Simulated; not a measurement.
# In9Cs3, PBE: a self-consistent calculation at fixed positions

Program: an electronic-structure code (development build), plane waves with its own PAW datasets. The cell is strained, with displaced atoms. It was generated, and needn't be a real material.

## Input

Lengths are in Å, energies in eV and positions fractional. Keys for the starting density, mixing and convergence are left out.

```yaml
crystal:
  lattice:
    - [-0.011705, 6.973123, -0.107835]
    - [7.038088, -0.011705, 0.043417]
    - [3.461429, 3.609271, -8.094384]
  atoms:
    - { symbol: In, position: [0.608564, 0.305502, 0.781276] }
    - { symbol: In, position: [0.700168, 0.391654, 0.212848] }
    - { symbol: In, position: [0.613165, 0.910028, 0.781788] }
    - { symbol: In, position: [0.084286, 0.395384, 0.22296] }
    - { symbol: In, position: [0.50014, 0.491597, 0.999368] }
    - { symbol: In, position: [0.780381, 0.576137, 0.441704] }
    - { symbol: In, position: [0.424729, 0.213574, 0.558538] }
    - { symbol: In, position: [0.779929, 0.988724, 0.441149] }
    - { symbol: In, position: [0.015874, 0.218892, 0.560182] }
    - { symbol: Cs, position: [0.129526, 0.628145, 0.741709] }
    - { symbol: Cs, position: [0.37777, 0.884229, 0.252463] }
    - { symbol: Cs, position: [2.0e-05, 0.006419, 0.996491] }
kpoints:
  mp_grid: { grid: [3, 3, 3], shift: [0.0, 0.5, 0.5] }
magnetization:
  spin_polarized: false
scf:
  occupations: { method: fermi_dirac }
  lower_state_search: "off"
hamiltonian:
  pseudopotentials: { kind: paw }
  xc: pbe
basis:
  ecutwfc: 420
```

## Result

- Free energy: -67394.0289 eV per cell, -5616.1691 eV per atom (its zero depends on the PAW datasets)
- Energy extrapolated to zero smearing: -67394.0076 eV per cell
- Valence electrons: 144
- k-points at the start of the run: 14
- Spin: not polarised

Electrons near each atom are the smooth valence density's integral over a sphere (radii in Å: In 1.40, Cs 1.40). The spheres may overlap, only waves up to 11 Å⁻¹ are summed, and the values aren't ionic charges.

| Atom | Electrons |
|---|---|
| In 1 | 11.57 |
| In 2 | 11.56 |
| In 3 | 11.55 |
| In 4 | 11.59 |
| In 5 | 11.59 |
| In 6 | 11.50 |
| In 7 | 11.51 |
| In 8 | 11.52 |
| In 9 | 11.52 |
| Cs 10 | 6.69 |
| Cs 11 | 6.69 |
| Cs 12 | 6.70 |

Long-wave Fourier components of the smooth valence density, as its integral over the cell times exp(-iG·r), in electrons:

| h k l | d, Å | Re | Im |
|---|---|---|---|
| 0 0 1 | 8.059 | -16.0 | 0.35 |
| 0 1 0 | 6.479 | -10.3 | -26.3 |
| 1 0 1 | 6.472 | -11.3 | -24.9 |
| 0 1 1 | 6.420 | -11.9 | 24.8 |
| 1 0 0 | 6.326 | -10.4 | 25.9 |
| 1 -1 0 | 4.960 | 1.86 | -0.51 |
| 1 1 1 | 4.945 | 3.22 | 1.14 |
| 1 0 2 | 4.321 | -11.8 | -3.82 |
| 0 1 -1 | 4.296 | -12.0 | -5.00 |
| 1 -1 1 | 4.284 | 2.35 | 0.52 |
| 0 1 2 | 4.245 | -11.1 | 3.56 |
| 1 1 2 | 4.240 | 2.39 | -0.20 |
| 1 0 -1 | 4.192 | -12.2 | 5.04 |
| 1 1 0 | 4.190 | 1.37 | -0.05 |

This state isn't known to be the ground state.
